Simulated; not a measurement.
# LuMn6Ge6, a composed functional: a self-consistent calculation at fixed positions

Program: an electronic-structure code (development build), plane waves with its own PAW datasets. The cell is strained, with displaced atoms. It was generated, and needn't be a real material.

## Input

Lengths are in Å, energies in eV and positions fractional. Keys for the starting density, mixing and convergence are left out.

```yaml
crystal:
  lattice:
    - [5.108489, -0.001819, 0.008898]
    - [-2.55582, 4.432814, -0.011852]
    - [0.013889, -0.013343, 7.973983]
  atoms:
    - { symbol: Lu, position: [0.008021, 0.011077, 0.998396] }
    - { symbol: Mn, position: [0.487235, 0.001339, 0.239967] }
    - { symbol: Mn, position: [0.506008, 0.48677, 0.247305] }
    - { symbol: Mn, position: [0.005642, 0.504308, 0.258357] }
    - { symbol: Mn, position: [0.018472, 0.495444, 0.748181] }
    - { symbol: Mn, position: [0.520924, 0.507513, 0.745052] }
    - { symbol: Mn, position: [0.507771, 0.028811, 0.761577] }
    - { symbol: Ge, position: [0.314709, 0.646667, 0.477747] }
    - { symbol: Ge, position: [0.660837, 0.325723, 0.4911] }
    - { symbol: Ge, position: [0.334353, 0.676545, 0.97736] }
    - { symbol: Ge, position: [0.645688, 0.322425, 0.000816] }
    - { symbol: Ge, position: [0.972132, 0.964492, 0.333455] }
    - { symbol: Ge, position: [0.986396, 0.018967, 0.660217] }
kpoints:
  mp_grid: { grid: [4, 4, 3], shift: [0.0, 0.5, 0.5] }
magnetization:
  spin_polarized: false
scf:
  occupations: { method: fermi_dirac, width: 0.1226 }
  lower_state_search: "off"
hamiltonian:
  pseudopotentials: { kind: paw }
  xc: { exchange: slater, correlation: none }
basis:
  ecutwfc: 420
```

## Result

- Free energy: -61821.9018 eV per cell, -4755.5309 eV per atom (its zero depends on the PAW datasets)
- Energy extrapolated to zero smearing: -61821.4306 eV per cell
- Valence electrons: 199
- k-points at the start of the run: 24
- Spin: not polarised

Electrons near each atom are the smooth valence density's integral over a sphere (radii in Å: Lu 1.40, Mn 1.40, Ge 1.40). The spheres may overlap, only waves up to 11 Å⁻¹ are summed, and the values aren't ionic charges.

| Atom | Electrons |
|---|---|
| Lu 1 | 23.11 |
| Mn 2 | 15.04 |
| Mn 3 | 15.05 |
| Mn 4 | 15.09 |
| Mn 5 | 15.00 |
| Mn 6 | 14.99 |
| Mn 7 | 15.02 |
| Ge 8 | 13.34 |
| Ge 9 | 13.32 |
| Ge 10 | 13.49 |
| Ge 11 | 13.54 |
| Ge 12 | 13.20 |
| Ge 13 | 13.17 |

Long-wave Fourier components of the smooth valence density, as its integral over the cell times exp(-iG·r), in electrons:

| h k l | d, Å | Re | Im |
|---|---|---|---|
| 0 0 1 | 7.974 | 10.7 | -0.80 |
| 0 1 0 | 4.432 | -4.41 | -4.19 |
| 1 -1 0 | 4.427 | -4.50 | -1.81 |
| 1 0 0 | 4.425 | -5.10 | 0.15 |
| 0 0 2 | 3.987 | -19.1 | 7.41 |
| 0 1 -1 | 3.879 | 9.18 | -1.61 |
| 1 -1 1 | 3.878 | 2.93 | -1.27 |
| 1 0 1 | 3.871 | 3.62 | -2.15 |
| 0 1 1 | 3.868 | 16.4 | -0.69 |
| 1 0 -1 | 3.867 | 4.25 | -2.73 |
| 1 -1 -1 | 3.863 | 11.8 | -1.76 |
| 1 -1 2 | 2.970 | 8.30 | -3.77 |
| 0 1 -2 | 2.969 | 17.2 | 2.21 |
| 1 0 2 | 2.964 | 12.6 | -4.04 |

This state isn't known to be the ground state.
